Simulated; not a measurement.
# Pr8V4, PBE: a self-consistent calculation at fixed positions

Program: an electronic-structure code (development build), plane waves with its own PAW datasets. The cell is a known structure type with other elements put in, at an estimated volume. It was generated, and needn't be a real material.

## Input

Lengths are in Å, energies in eV and positions fractional. Keys for the starting density, mixing and convergence are left out.

```yaml
crystal:
  lattice:
    - [0.0, 9.48839507, 0.0]
    - [5.4781296, 0.0, 0.0]
    - [0.0, 0.0, 7.20387885]
  atoms:
    - { symbol: Pr, position: [0.0, 0.0, 0.0], spin: 2.0 }
    - { symbol: Pr, position: [0.5, 0.5, 0.0], spin: 2.0 }
    - { symbol: Pr, position: [0.0, 0.0, 0.5], spin: 2.0 }
    - { symbol: Pr, position: [0.5, 0.5, 0.5], spin: 2.0 }
    - { symbol: Pr, position: [0.33335, 0.99995, 0.75], spin: 2.0 }
    - { symbol: Pr, position: [0.83335, 0.49995, 0.75], spin: 2.0 }
    - { symbol: Pr, position: [0.16665, 0.49995, 0.25], spin: 2.0 }
    - { symbol: Pr, position: [0.66665, 0.99995, 0.25], spin: 2.0 }
    - { symbol: V, position: [0.33335, 0.99995, 0.25], spin: 2.0 }
    - { symbol: V, position: [0.83335, 0.49995, 0.25], spin: 2.0 }
    - { symbol: V, position: [0.16665, 0.49995, 0.75], spin: 2.0 }
    - { symbol: V, position: [0.66665, 0.99995, 0.75], spin: 2.0 }
kpoints:
  mp_grid: { grid: [2, 4, 3], shift: [0.5, 0.5, 0.0] }
magnetization:
  spin_polarized: true
scf:
  occupations: { method: fermi_dirac, width: 0.0554 }
hamiltonian:
  pseudopotentials: { kind: paw }
  xc: pbe
basis:
  ecutwfc: 420
```

## Result

- Free energy: -67119.8523 eV per cell, -5593.3210 eV per atom (its zero depends on the PAW datasets)
- Energy extrapolated to zero smearing: -67119.5959 eV per cell
- Valence electrons: 156
- k-points at the start of the run: 12 (the crystal's symmetry wasn't imposed)
- Spin: collinear
- Total spin moment of the cell: about 12.1 μB

Electrons near each atom are the smooth valence density's integral over a sphere (radii in Å: Pr 1.40, V 1.40). The spheres may overlap, only waves up to 11 Å⁻¹ are summed, and the values aren't ionic charges. The spin moments are the program's own, from other spheres that don't overlap.

| Atom | Electrons | Spin moment, μB |
|---|---|---|
| Pr 1 | 10.44 | -2.35 |
| Pr 2 | 10.44 | -2.35 |
| Pr 3 | 10.44 | -2.35 |
| Pr 4 | 10.44 | -2.35 |
| Pr 5 | 10.47 | 2.23 |
| Pr 6 | 10.47 | 2.23 |
| Pr 7 | 10.47 | 2.23 |
| Pr 8 | 10.47 | 2.23 |
| V 9 | 11.77 | 2.74 |
| V 10 | 11.77 | 2.74 |
| V 11 | 11.77 | 2.74 |
| V 12 | 11.77 | 2.74 |

Long-wave Fourier components of the smooth valence density, as its integral over the cell times exp(-iG·r), in electrons:

| h k l | d, Å | Re | Im |
|---|---|---|---|
| 1 1 0 | 4.744 | -3.47 | -0.01 |
| 1 -1 0 | 4.744 | -3.47 | 0.01 |
| 2 0 0 | 4.744 | -3.46 | 0.00 |
| 1 1 1 | 3.962 | -7.42 | 0.00 |
| 1 1 -1 | 3.962 | 7.42 | 0.00 |
| 1 -1 1 | 3.962 | -7.42 | 0.00 |
| 1 -1 -1 | 3.962 | 7.42 | 0.00 |
| 2 0 1 | 3.962 | 7.44 | 0.00 |
| 2 0 -1 | 3.962 | -7.44 | 0.00 |
| 0 0 2 | 3.602 | -37.5 | 0.00 |
| 1 1 2 | 2.869 | 47.5 | 0.01 |
| 1 1 -2 | 2.869 | 47.5 | 0.01 |
| 1 -1 2 | 2.869 | 47.5 | -0.01 |
| 1 -1 -2 | 2.869 | 47.5 | -0.01 |

A later search on this cell and these settings reached a state 1.5 meV per atom lower, so the state above isn't the ground state. An open f shell has many self-consistent states, and a run often ends in a higher one.
